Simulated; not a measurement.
# Bi2Co2O8, r2SCAN: a self-consistent calculation at fixed positions

Program: an electronic-structure code (development build), plane waves with its own PAW datasets. The cell is a known structure type with other elements put in, at an estimated volume. It was generated, and needn't be a real material.

## Input

Lengths are in Å, energies in eV and positions fractional. Keys for the starting density, mixing and convergence are left out.

```yaml
crystal:
  lattice:
    - [0.0, 5.16171534, 0.0]
    - [5.16171534, 0.0, 0.0]
    - [2.58085767, 2.58085767, -5.87755579]
  atoms:
    - { symbol: Bi, position: [0.875, 0.625, 0.75] }
    - { symbol: Bi, position: [0.125, 0.375, 0.25] }
    - { symbol: Co, position: [0.375, 0.125, 0.75] }
    - { symbol: Co, position: [0.625, 0.875, 0.25] }
    - { symbol: O, position: [0.7019, 0.3409, 0.5932] }
    - { symbol: O, position: [0.8409, 0.7049, 0.0932] }
    - { symbol: O, position: [0.2049, 0.0659, 0.5932] }
    - { symbol: O, position: [0.5659, 0.2019, 0.0932] }
    - { symbol: O, position: [0.2981, 0.6591, 0.4068] }
    - { symbol: O, position: [0.1591, 0.2951, 0.9068] }
    - { symbol: O, position: [0.7951, 0.9341, 0.4068] }
    - { symbol: O, position: [0.4341, 0.7981, 0.9068] }
kpoints:
  mp_grid: { grid: [4, 4, 3], shift: [0.5, 0.5, 0.5] }
magnetization:
  spin_polarized: false
scf:
  occupations: { method: fermi_dirac }
  lower_state_search: "off"
hamiltonian:
  pseudopotentials: { kind: paw }
  xc: r2scan
basis:
  ecutwfc: 500
```

## Result

- Free energy: -39622.9650 eV per cell, -3301.9137 eV per atom (its zero depends on the PAW datasets)
- Energy extrapolated to zero smearing: -39622.9078 eV per cell
- Valence electrons: 112
- k-points at the start of the run: 24
- Spin: not polarised

Electrons near each atom are the smooth valence density's integral over a sphere (radii in Å: Bi 1.40, Co 1.39, O 0.95). The spheres may overlap, only waves up to 11 Å⁻¹ are summed, and the values aren't ionic charges.

| Atom | Electrons |
|---|---|
| Bi 1 | 12.45 |
| Bi 2 | 12.45 |
| Co 3 | 18.51 |
| Co 4 | 18.51 |
| O 5 | 5.63 |
| O 6 | 5.63 |
| O 7 | 5.63 |
| O 8 | 5.63 |
| O 9 | 5.63 |
| O 10 | 5.63 |
| O 11 | 5.63 |
| O 12 | 5.63 |

Long-wave Fourier components of the smooth valence density, as its integral over the cell times exp(-iG·r), in electrons:

| h k l | d, Å | Re | Im |
|---|---|---|---|
| 0 1 0 | 4.726 | 9.37 | 0.00 |
| 0 1 1 | 4.726 | 9.37 | 0.00 |
| 1 0 0 | 4.726 | -9.37 | 0.00 |
| 1 0 1 | 4.726 | 9.37 | 0.00 |
| 0 1 2 | 3.121 | -15.2 | 0.00 |
| 0 1 -1 | 3.121 | -15.2 | 0.00 |
| 1 0 2 | 3.121 | 15.2 | 0.00 |
| 1 0 -1 | 3.121 | -15.2 | 0.00 |
| 1 1 0 | 3.101 | -41.1 | 0.00 |
| 1 1 2 | 3.101 | 41.1 | 0.00 |
| 1 -1 1 | 3.101 | 41.1 | 0.00 |
| 1 -1 -1 | 3.101 | -41.1 | 0.00 |
| 0 0 2 | 2.939 | -26.0 | 0.00 |
| 0 2 1 | 2.581 | 17.6 | 0.00 |

This state isn't known to be the ground state.
